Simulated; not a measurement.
# Ba3MgIn2O9, PBE: a self-consistent calculation at fixed positions

Program: an electronic-structure code (development build), plane waves with its own PAW datasets. The cell is a known structure type with other elements put in, at an estimated volume. It was generated, and needn't be a real material.

## Input

Lengths are in Å, energies in eV and positions fractional. Keys for the starting density, mixing and convergence are left out.

```yaml
crystal:
  lattice:
    - [5.984754, 0.0, 0.0]
    - [-2.992377, 5.182951, 0.0]
    - [0.0, 0.0, 7.34449]
  atoms:
    - { symbol: Ba, position: [0.33333, 0.66667, 0.66814] }
    - { symbol: Ba, position: [0.66667, 0.33333, 0.33186] }
    - { symbol: Ba, position: [0.0, 0.0, 0.0] }
    - { symbol: Mg, position: [0.0, 0.0, 0.5] }
    - { symbol: In, position: [0.33333, 0.66667, 0.17921] }
    - { symbol: In, position: [0.66667, 0.33333, 0.82079] }
    - { symbol: O, position: [0.5, 0.0, 0.0] }
    - { symbol: O, position: [0.0, 0.5, 0.0] }
    - { symbol: O, position: [0.5, 0.5, 0.0] }
    - { symbol: O, position: [0.17061, 0.34122, 0.3257] }
    - { symbol: O, position: [0.65878, 0.82939, 0.3257] }
    - { symbol: O, position: [0.17061, 0.82939, 0.3257] }
    - { symbol: O, position: [0.34122, 0.17061, 0.6743] }
    - { symbol: O, position: [0.82939, 0.65878, 0.6743] }
    - { symbol: O, position: [0.82939, 0.17061, 0.6743] }
kpoints:
  mp_grid: { grid: [4, 4, 3], shift: [0.0, 0.0, 0.5] }
magnetization:
  spin_polarized: false
scf:
  occupations: { method: fermi_dirac, width: 0.0663 }
  lower_state_search: "off"
hamiltonian:
  pseudopotentials: { kind: paw }
  xc: pbe
basis:
  ecutwfc: 420
```

## Result

- Free energy: -36078.5761 eV per cell, -2405.2384 eV per atom (its zero depends on the PAW datasets)
- Energy extrapolated to zero smearing: -36078.4448 eV per cell
- Valence electrons: 120
- k-points at the start of the run: 9
- Spin: not polarised

Electrons near each atom are the smooth valence density's integral over a sphere (radii in Å: Ba 1.40, Mg 1.40, In 1.40, O 0.95). The spheres may overlap, only waves up to 11 Å⁻¹ are summed, and the values aren't ionic charges.

| Atom | Electrons |
|---|---|
| Ba 1 | 7.35 |
| Ba 2 | 7.35 |
| Ba 3 | 7.35 |
| Mg 4 | 9.21 |
| In 5 | 12.08 |
| In 6 | 12.08 |
| O 7 | 5.55 |
| O 8 | 5.55 |
| O 9 | 5.55 |
| O 10 | 5.59 |
| O 11 | 5.59 |
| O 12 | 5.59 |
| O 13 | 5.59 |
| O 14 | 5.59 |
| O 15 | 5.59 |

Long-wave Fourier components of the smooth valence density, as its integral over the cell times exp(-iG·r), in electrons:

| h k l | d, Å | Re | Im |
|---|---|---|---|
| 0 0 1 | 7.345 | 2.34 | 0.00 |
| 0 1 0 | 5.183 | -2.75 | 0.00 |
| 1 0 0 | 5.183 | -2.75 | 0.00 |
| 1 -1 0 | 5.183 | -2.75 | 0.00 |
| 0 1 1 | 4.235 | 3.91 | 0.00 |
| 0 1 -1 | 4.235 | -26.1 | 0.00 |
| 1 0 1 | 4.235 | -26.1 | 0.00 |
| 1 0 -1 | 4.235 | 3.91 | 0.00 |
| 1 -1 1 | 4.235 | 3.91 | 0.00 |
| 1 -1 -1 | 4.235 | -26.1 | 0.00 |
| 0 0 2 | 3.672 | -5.92 | 0.00 |
| 0 1 2 | 2.996 | 18.7 | 0.00 |
| 0 1 -2 | 2.996 | 1.89 | 0.00 |
| 1 0 2 | 2.996 | 1.89 | 0.00 |

This state isn't known to be the ground state.
